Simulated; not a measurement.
# Cu8Ba2S6, PBE: a self-consistent calculation at fixed positions

Program: an electronic-structure code (development build), plane waves with its own PAW datasets. The cell matches entry 1527568 of the Crystallography Open Database, at 1.002 times its volume per atom.

## Input

Lengths are in Å, energies in eV and positions fractional. Keys for the starting density, mixing and convergence are left out.

```yaml
crystal:
  lattice:
    - [4.061427, 0.0, 0.0]
    - [2.030714, -6.937021, 0.0]
    - [0.0, 0.0, -10.381038]
  atoms:
    - { symbol: Cu, position: [0.1076, 0.7848, 0.4691] }
    - { symbol: Cu, position: [0.8924, 0.2152, 0.9691] }
    - { symbol: Cu, position: [0.8924, 0.2152, 0.5309] }
    - { symbol: Cu, position: [0.1076, 0.7848, 0.0309] }
    - { symbol: Ba, position: [0.2456, 0.5088, 0.75] }
    - { symbol: Ba, position: [0.7544, 0.4912, 0.25] }
    - { symbol: S, position: [0.0684, 0.8632, 0.25] }
    - { symbol: S, position: [0.9316, 0.1368, 0.75] }
    - { symbol: S, position: [0.6492, 0.7016, 0.5536] }
    - { symbol: S, position: [0.3508, 0.2984, 0.0536] }
    - { symbol: S, position: [0.3508, 0.2984, 0.4464] }
    - { symbol: S, position: [0.6492, 0.7016, 0.9464] }
    - { symbol: Cu, position: [0.4977, 0.0046, 0.6268] }
    - { symbol: Cu, position: [0.5023, 0.9954, 0.1268] }
    - { symbol: Cu, position: [0.5023, 0.9954, 0.3732] }
    - { symbol: Cu, position: [0.4977, 0.0046, 0.8732] }
kpoints:
  mp_grid: { grid: [5, 3, 2], shift: [0.5, 0.0, 0.0] }
magnetization:
  spin_polarized: false
scf:
  occupations: { method: fermi_dirac }
  lower_state_search: "off"
hamiltonian:
  pseudopotentials: { kind: paw }
  xc: pbe
basis:
  ecutwfc: 420
```

## Result

- Free energy: -70323.1412 eV per cell, -4395.1963 eV per atom (its zero depends on the PAW datasets)
- Energy extrapolated to zero smearing: -70323.1396 eV per cell
- Valence electrons: 208
- k-points at the start of the run: 16
- Spin: not polarised

Electrons near each atom are the smooth valence density's integral over a sphere (radii in Å: Cu 1.40, Ba 1.40, S 1.32). The spheres may overlap, only waves up to 11 Å⁻¹ are summed, and the values aren't ionic charges.

| Atom | Electrons |
|---|---|
| Cu 1 | 18.68 |
| Cu 2 | 18.68 |
| Cu 3 | 18.68 |
| Cu 4 | 18.68 |
| Ba 5 | 7.41 |
| Ba 6 | 7.41 |
| S 7 | 5.41 |
| S 8 | 5.41 |
| S 9 | 5.46 |
| S 10 | 5.46 |
| S 11 | 5.46 |
| S 12 | 5.46 |
| Cu 13 | 18.62 |
| Cu 14 | 18.62 |
| Cu 15 | 18.62 |
| Cu 16 | 18.62 |

Long-wave Fourier components of the smooth valence density, as its integral over the cell times exp(-iG·r), in electrons:

| h k l | d, Å | Re | Im |
|---|---|---|---|
| 0 1 0 | 6.937 | 72.1 | 0.00 |
| 0 1 1 | 5.768 | 15.0 | 0.00 |
| 0 1 -1 | 5.768 | -15.0 | 0.00 |
| 0 0 2 | 5.191 | 54.1 | 0.00 |
| 0 1 2 | 4.156 | 13.6 | 0.00 |
| 0 1 -2 | 4.156 | 13.6 | 0.00 |
| 1 0 0 | 3.898 | -15.9 | 0.00 |
| 1 1 0 | 3.898 | -15.9 | 0.00 |
| 1 0 1 | 3.649 | -4.36 | 0.00 |
| 1 0 -1 | 3.649 | 4.36 | 0.00 |
| 1 1 1 | 3.649 | 4.36 | 0.00 |
| 1 1 -1 | 3.649 | -4.36 | 0.00 |
| 0 2 0 | 3.469 | 2.63 | 0.00 |
| 0 2 1 | 3.290 | 16.5 | 0.00 |

This state isn't known to be the ground state.
